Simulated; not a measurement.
# SmOs5, LDA: a self-consistent calculation at fixed positions

Program: an electronic-structure code (development build), plane waves with its own PAW datasets. The cell is a known structure type with other elements put in, then strained and with its atoms displaced. It was generated, and needn't be a real material.

## Input

Lengths are in Å, energies in eV and positions fractional. Keys for the starting density, mixing and convergence are left out.

```yaml
crystal:
  lattice:
    - [5.241814, 0.003039, 0.001753]
    - [-2.618275, 4.546398, -0.008735]
    - [0.001389, -0.007192, 4.160723]
  atoms:
    - { symbol: Sm, position: [0.949402, 0.965793, 0.951112] }
    - { symbol: Os, position: [0.351193, 0.663657, 0.013447] }
    - { symbol: Os, position: [0.690228, 0.326937, 0.011928] }
    - { symbol: Os, position: [0.486317, 0.958, 0.473045] }
    - { symbol: Os, position: [0.547703, 0.502011, 0.441846] }
    - { symbol: Os, position: [0.984378, 0.529953, 0.516382] }
kpoints:
  mp_grid: { grid: [4, 4, 4], shift: [0.5, 0.0, 0.5] }
magnetization:
  spin_polarized: false
scf:
  occupations: { method: fermi_dirac, width: 0.122 }
  lower_state_search: "off"
hamiltonian:
  pseudopotentials: { kind: paw }
  xc: lda
basis:
  ecutwfc: 420
```

## Result

- Free energy: -63633.5403 eV per cell, -10605.5901 eV per atom (its zero depends on the PAW datasets)
- Energy extrapolated to zero smearing: -63633.0393 eV per cell
- Valence electrons: 96
- k-points at the start of the run: 32
- Spin: not polarised

Electrons near each atom are the smooth valence density's integral over a sphere (radii in Å: Sm 1.40, Os 1.40). The spheres may overlap, only waves up to 11 Å⁻¹ are summed, and the values aren't ionic charges.

| Atom | Electrons |
|---|---|
| Sm 1 | 13.94 |
| Os 2 | 15.36 |
| Os 3 | 15.44 |
| Os 4 | 15.41 |
| Os 5 | 15.67 |
| Os 6 | 15.57 |

Long-wave Fourier components of the smooth valence density, as its integral over the cell times exp(-iG·r), in electrons:

| h k l | d, Å | Re | Im |
|---|---|---|---|
| 0 1 0 | 4.548 | -13.0 | 7.90 |
| 1 0 0 | 4.544 | -12.3 | 9.11 |
| 1 -1 0 | 4.539 | -13.1 | -1.50 |
| 0 0 1 | 4.161 | -0.03 | -3.44 |
| 0 1 -1 | 3.075 | 8.34 | -6.97 |
| 1 -1 1 | 3.071 | 7.90 | 6.79 |
| 1 0 -1 | 3.070 | 7.38 | -7.83 |
| 1 0 1 | 3.067 | 7.21 | 10.2 |
| 0 1 1 | 3.065 | 7.76 | 1.55 |
| 1 -1 -1 | 3.064 | 8.80 | 5.02 |
| 1 1 0 | 2.626 | 14.2 | -2.29 |
| 1 -2 0 | 2.623 | 15.0 | 5.36 |
| 2 -1 0 | 2.621 | 15.6 | -0.69 |
| 0 2 0 | 2.274 | 16.7 | 2.99 |

This state isn't known to be the ground state.
